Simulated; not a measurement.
# Ni2C2O6, a composed functional: a self-consistent calculation at fixed positions

Program: an electronic-structure code (development build), plane waves with its own PAW datasets. The cell is a slab in vacuum. It was generated, and needn't be a real material.

## Input

Lengths are in Å, energies in eV and positions fractional. Keys for the starting density, mixing and convergence are left out.

```yaml
crystal:
  lattice:
    - [4.579432, 0.0, 0.0]
    - [2.285016, -3.968993, 0.0]
    - [0.0, 0.0, 20.7080167]
  atoms:
    - { symbol: Ni, position: [0.80464, 0.773608, 0.52401623] }
    - { symbol: Ni, position: [0.481285, 0.435209, 0.41046905] }
    - { symbol: C, position: [0.122535, 0.122487, 0.46636132] }
    - { symbol: C, position: [0.444914, 0.448246, 0.58953095] }
    - { symbol: O, position: [0.861559, 0.40839, 0.46730376] }
    - { symbol: O, position: [0.4006, 0.132952, 0.464535] }
    - { symbol: O, position: [0.128875, 0.88542, 0.46727738] }
    - { symbol: O, position: [0.698916, 0.188647, 0.58238906] }
    - { symbol: O, position: [0.190458, 0.44372, 0.58703174] }
    - { symbol: O, position: [0.436646, 0.738402, 0.58759977] }
kpoints:
  mp_grid: { grid: [5, 5, 1], shift: [0.5, 0.5, 0.0] }
magnetization:
  spin_polarized: false
scf:
  occupations: { method: cold, width: 0.0855 }
  lower_state_search: "off"
hamiltonian:
  pseudopotentials: { kind: paw }
  xc: { exchange: { slater: 0.72, pbe: 0.28 }, correlation: pbe }
efield:
  axis: 3
  dipole_correction: true
basis:
  ecutwfc: 420
```

## Result

- Free energy: -15329.0817 eV per cell, -1532.9082 eV per atom (its zero depends on the PAW datasets)
- Energy extrapolated to zero smearing: -15329.0886 eV per cell
- Valence electrons: 80
- k-points at the start of the run: 13
- Spin: not polarised

Electrons near each atom are the smooth valence density's integral over a sphere (radii in Å: Ni 1.38, C 1.06, O 0.95). The spheres may overlap, only waves up to 11 Å⁻¹ are summed, and the values aren't ionic charges.

| Atom | Electrons |
|---|---|
| Ni 1 | 17.47 |
| Ni 2 | 17.30 |
| C 3 | 7.12 |
| C 4 | 6.81 |
| O 5 | 5.98 |
| O 6 | 5.91 |
| O 7 | 6.29 |
| O 8 | 6.01 |
| O 9 | 6.02 |
| O 10 | 5.76 |

Long-wave Fourier components of the smooth valence density, as the integral over the cell of the density times exp(-iG·r), in electrons:

| h k l | d, Å | Re | Im |
|---|---|---|---|
| 0 0 1 | 20.708 | -72.8 | -0.05 |
| 0 0 2 | 10.354 | 53.6 | 0.37 |
| 0 0 3 | 6.903 | -28.5 | -1.07 |
| 0 0 4 | 5.177 | 5.02 | 2.02 |
| 0 0 5 | 4.142 | 11.0 | -2.86 |
| 0 1 0 | 3.969 | -12.4 | 1.61 |
| 1 0 0 | 3.969 | -12.2 | 5.08 |
| 1 1 0 | 3.965 | 4.14 | 11.8 |
| 0 1 1 | 3.898 | 4.05 | 0.92 |
| 0 1 -1 | 3.898 | 15.0 | -6.40 |
| 1 0 1 | 3.898 | 6.59 | -1.40 |
| 1 0 -1 | 3.898 | 11.5 | -10.1 |
| 1 1 1 | 3.894 | -2.09 | -16.4 |
| 1 1 -1 | 3.894 | -1.21 | -3.75 |

This state isn't known to be the ground state. Spin polarisation was switched off, and a magnetic state may lie much lower.
